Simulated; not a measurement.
# La2In2Se4O2, revPBE: a self-consistent calculation at fixed positions

Program: an electronic-structure code (development build), plane waves with its own PAW datasets. The cell is a known structure type with other elements put in, then strained and with its atoms displaced. It was generated, and needn't be a real material.

## Input

Lengths are in Å, energies in eV and positions fractional. Keys for the starting density, mixing and convergence are left out.

```yaml
crystal:
  lattice:
    - [4.279213, 0.152076, 0.037009]
    - [0.15251, 4.145749, 0.030002]
    - [0.115433, 0.093312, 13.088563]
  atoms:
    - { symbol: La, position: [0.249407, 0.238162, 0.092383] }
    - { symbol: La, position: [0.740942, 0.764642, 0.9032] }
    - { symbol: In, position: [0.239076, 0.230088, 0.603198] }
    - { symbol: In, position: [0.76973, 0.713553, 0.379729] }
    - { symbol: Se, position: [0.246842, 0.277201, 0.419008] }
    - { symbol: Se, position: [0.781889, 0.752675, 0.588806] }
    - { symbol: Se, position: [0.22061, 0.272356, 0.788445] }
    - { symbol: Se, position: [0.729323, 0.73401, 0.201052] }
    - { symbol: O, position: [0.765418, 0.248004, 0.994115] }
    - { symbol: O, position: [0.23819, 0.748249, 0.999438] }
kpoints:
  mp_grid: { grid: [4, 4, 2], shift: [0.5, 0.0, 0.0] }
magnetization:
  spin_polarized: false
scf:
  occupations: { method: methfessel_paxton, width: 0.1181 }
  lower_state_search: "off"
hamiltonian:
  pseudopotentials: { kind: paw }
  xc: revpbe
basis:
  ecutwfc: 420
```

## Result

- Free energy: -46764.4725 eV per cell, -4676.4473 eV per atom (its zero depends on the PAW datasets)
- Energy extrapolated to zero smearing: -46764.4725 eV per cell
- Valence electrons: 124
- k-points at the start of the run: 16
- Spin: not polarised

Electrons near each atom are the smooth valence density's integral over a sphere (radii in Å: La 1.40, In 1.40, Se 1.40, O 0.95). The spheres may overlap, only waves up to 11 Å⁻¹ are summed, and the values aren't ionic charges.

| Atom | Electrons |
|---|---|
| La 1 | 8.20 |
| La 2 | 8.20 |
| In 3 | 11.52 |
| In 4 | 11.45 |
| Se 5 | 15.13 |
| Se 6 | 15.01 |
| Se 7 | 15.11 |
| Se 8 | 15.17 |
| O 9 | 5.67 |
| O 10 | 5.66 |

Long-wave Fourier components of the smooth valence density, as its integral over the cell times exp(-iG·r), in electrons:

| h k l | d, Å | Re | Im |
|---|---|---|---|
| 0 0 1 | 13.086 | -8.56 | 0.43 |
| 0 0 2 | 6.543 | 10.7 | -1.30 |
| 0 0 3 | 4.362 | -0.82 | 0.12 |
| 1 0 0 | 4.270 | 5.98 | -0.22 |
| 0 1 0 | 4.137 | -5.01 | 0.08 |
| 1 0 1 | 4.080 | 13.6 | 6.47 |
| 1 0 -1 | 4.040 | -19.6 | -2.60 |
| 0 1 1 | 3.960 | 19.1 | 4.45 |
| 0 1 -1 | 3.930 | -14.4 | -1.21 |
| 1 0 2 | 3.604 | 8.10 | -2.32 |
| 1 0 -2 | 3.549 | -5.17 | -2.69 |
| 0 1 2 | 3.518 | 9.73 | -7.05 |
| 0 1 -2 | 3.476 | -5.83 | 2.65 |
| 0 0 4 | 3.272 | -13.6 | -0.23 |

This state isn't known to be the ground state.
